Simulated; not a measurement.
# Cr4In2, PBE with spin-orbit coupling: a self-consistent calculation at fixed positions

Program: an electronic-structure code (development build), plane waves with its own PAW datasets. The cell is a known structure type with other elements put in, at an estimated volume. It was generated, and needn't be a real material.

## Input

Lengths are in Å, energies in eV and positions fractional. Keys for the starting density, mixing and convergence are left out.

```yaml
crystal:
  lattice:
    - [-3.001954, 3.001954, 2.525815]
    - [3.001954, -3.001954, 2.525815]
    - [3.001954, 3.001954, -2.525815]
  atoms:
    - { symbol: Cr, position: [0.417, 0.417, 0.334] }
    - { symbol: Cr, position: [0.583, 0.917, 0.0] }
    - { symbol: Cr, position: [0.083, 0.083, 0.666] }
    - { symbol: Cr, position: [0.917, 0.583, 0.0] }
    - { symbol: In, position: [0.0, 0.5, 0.5] }
    - { symbol: In, position: [0.5, 0.0, 0.5] }
kpoints:
  mp_grid: { grid: [5, 5, 4], shift: [0.5, 0.5, 0.5] }
magnetization:
  noncollinear: true
  spin_orbit: true
scf:
  occupations: { method: fermi_dirac, width: 0.0474 }
hamiltonian:
  pseudopotentials: { kind: paw_fr }
  xc: pbe
basis:
  ecutwfc: 420
```

## Result

- Free energy: -24703.0437 eV per cell, -4117.1739 eV per atom (its zero depends on the PAW datasets)
- Energy extrapolated to zero smearing: -24703.0038 eV per cell
- Valence electrons: 82
- k-points at the start of the run: 30
- Spin: spinor wavefunctions, with every site's spin moment under 0.01 μB

Electrons near each atom are the smooth valence density's integral over a sphere (radii in Å: Cr 1.40, In 1.40). The spheres may overlap, only waves up to 11 Å⁻¹ are summed, and the values aren't ionic charges.

| Atom | Electrons |
|---|---|
| Cr 1 | 13.35 |
| Cr 2 | 13.35 |
| Cr 3 | 13.35 |
| Cr 4 | 13.35 |
| In 5 | 12.35 |
| In 6 | 12.35 |

Long-wave Fourier components of the smooth valence density, as its integral over the cell times exp(-iG·r), in electrons:

| h k l | d, Å | Re | Im |
|---|---|---|---|
| 0 0 1 | 4.245 | -8.05 | 0.00 |
| 1 -1 0 | 4.245 | -8.05 | 0.00 |
| 1 -1 1 | 3.002 | -3.82 | 0.00 |
| 1 -1 -1 | 3.002 | -3.82 | 0.00 |
| 1 1 -1 | 2.526 | -20.1 | 0.00 |
| 0 1 1 | 2.371 | 0.00 | 23.2 |
| 0 1 -2 | 2.371 | 0.00 | 23.2 |
| 1 0 1 | 2.371 | 0.00 | 23.2 |
| 1 0 -2 | 2.371 | 0.00 | 23.2 |
| 1 -2 0 | 2.371 | 0.00 | 23.2 |
| 1 -2 1 | 2.371 | 0.00 | 23.2 |
| 2 -1 0 | 2.371 | 0.00 | -23.2 |
| 2 -1 -1 | 2.371 | 0.00 | -23.2 |
| 0 2 -1 | 2.171 | -17.6 | 0.00 |

A later search on this cell and these settings reached a state 224 meV per atom lower, so the state above isn't the ground state.
